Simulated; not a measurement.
# Nb4Pt4Ge4, PBE: a self-consistent calculation at fixed positions

Program: an electronic-structure code (development build), plane waves with its own PAW datasets. The cell is a known structure type with other elements put in, then strained and with its atoms displaced. It was generated, and needn't be a real material.

## Input

Lengths are in Å, energies in eV and positions fractional. Keys for the starting density, mixing and convergence are left out.

```yaml
crystal:
  lattice:
    - [6.498265, -0.176966, 0.037863]
    - [-0.105673, 3.755428, -0.069819]
    - [0.0433, -0.133712, 7.687921]
  atoms:
    - { symbol: Nb, position: [0.009921, 0.290375, 0.667272] }
    - { symbol: Nb, position: [0.463094, 0.758386, 0.172478] }
    - { symbol: Nb, position: [0.491164, 0.283451, 0.849407] }
    - { symbol: Nb, position: [0.008979, 0.745202, 0.362333] }
    - { symbol: Pt, position: [0.157593, 0.275846, 0.061747] }
    - { symbol: Pt, position: [0.376777, 0.748807, 0.567556] }
    - { symbol: Pt, position: [0.657599, 0.286694, 0.409187] }
    - { symbol: Pt, position: [0.823981, 0.749079, 0.913826] }
    - { symbol: Ge, position: [0.24675, 0.281228, 0.395614] }
    - { symbol: Ge, position: [0.230588, 0.785249, 0.943935] }
    - { symbol: Ge, position: [0.792171, 0.304868, 0.138796] }
    - { symbol: Ge, position: [0.688318, 0.731622, 0.605656] }
kpoints:
  mp_grid: { grid: [3, 5, 3], shift: [0.0, 0.5, 0.5] }
magnetization:
  spin_polarized: false
scf:
  occupations: { method: fermi_dirac }
  lower_state_search: "off"
hamiltonian:
  pseudopotentials: { kind: paw }
  xc: pbe
basis:
  ecutwfc: 420
```

## Result

- Free energy: -85480.4143 eV per cell, -7123.3679 eV per atom (its zero depends on the PAW datasets)
- Energy extrapolated to zero smearing: -85480.2829 eV per cell
- Valence electrons: 180
- k-points at the start of the run: 23
- Spin: not polarised

Electrons near each atom are the smooth valence density's integral over a sphere (radii in Å: Nb 1.40, Pt 1.40, Ge 1.40). The spheres may overlap, only waves up to 11 Å⁻¹ are summed, and the values aren't ionic charges.

| Atom | Electrons |
|---|---|
| Nb 1 | 11.23 |
| Nb 2 | 11.46 |
| Nb 3 | 11.37 |
| Nb 4 | 11.55 |
| Pt 5 | 17.79 |
| Pt 6 | 17.62 |
| Pt 7 | 17.51 |
| Pt 8 | 17.20 |
| Ge 9 | 13.85 |
| Ge 10 | 14.46 |
| Ge 11 | 13.68 |
| Ge 12 | 14.33 |

Long-wave Fourier components of the smooth valence density, as its integral over the cell times exp(-iG·r), in electrons:

| h k l | d, Å | Re | Im |
|---|---|---|---|
| 0 0 1 | 7.684 | -0.56 | -4.88 |
| 1 0 0 | 6.490 | -3.67 | -2.66 |
| 1 0 1 | 4.983 | 11.2 | -7.66 |
| 1 0 -1 | 4.934 | 17.6 | -1.90 |
| 0 0 2 | 3.842 | 28.5 | 2.89 |
| 0 1 0 | 3.749 | -13.6 | 1.62 |
| 0 1 -1 | 3.418 | 23.7 | -3.73 |
| 1 -1 0 | 3.327 | 0.67 | 3.11 |
| 0 1 1 | 3.324 | -16.9 | 2.23 |
| 1 0 2 | 3.321 | 2.76 | -9.16 |
| 1 0 -2 | 3.292 | -2.91 | -14.5 |
| 2 0 0 | 3.245 | -23.3 | -2.79 |
| 1 1 0 | 3.172 | -1.97 | -13.2 |
| 1 -1 1 | 3.095 | -1.08 | 4.97 |

This state isn't known to be the ground state.
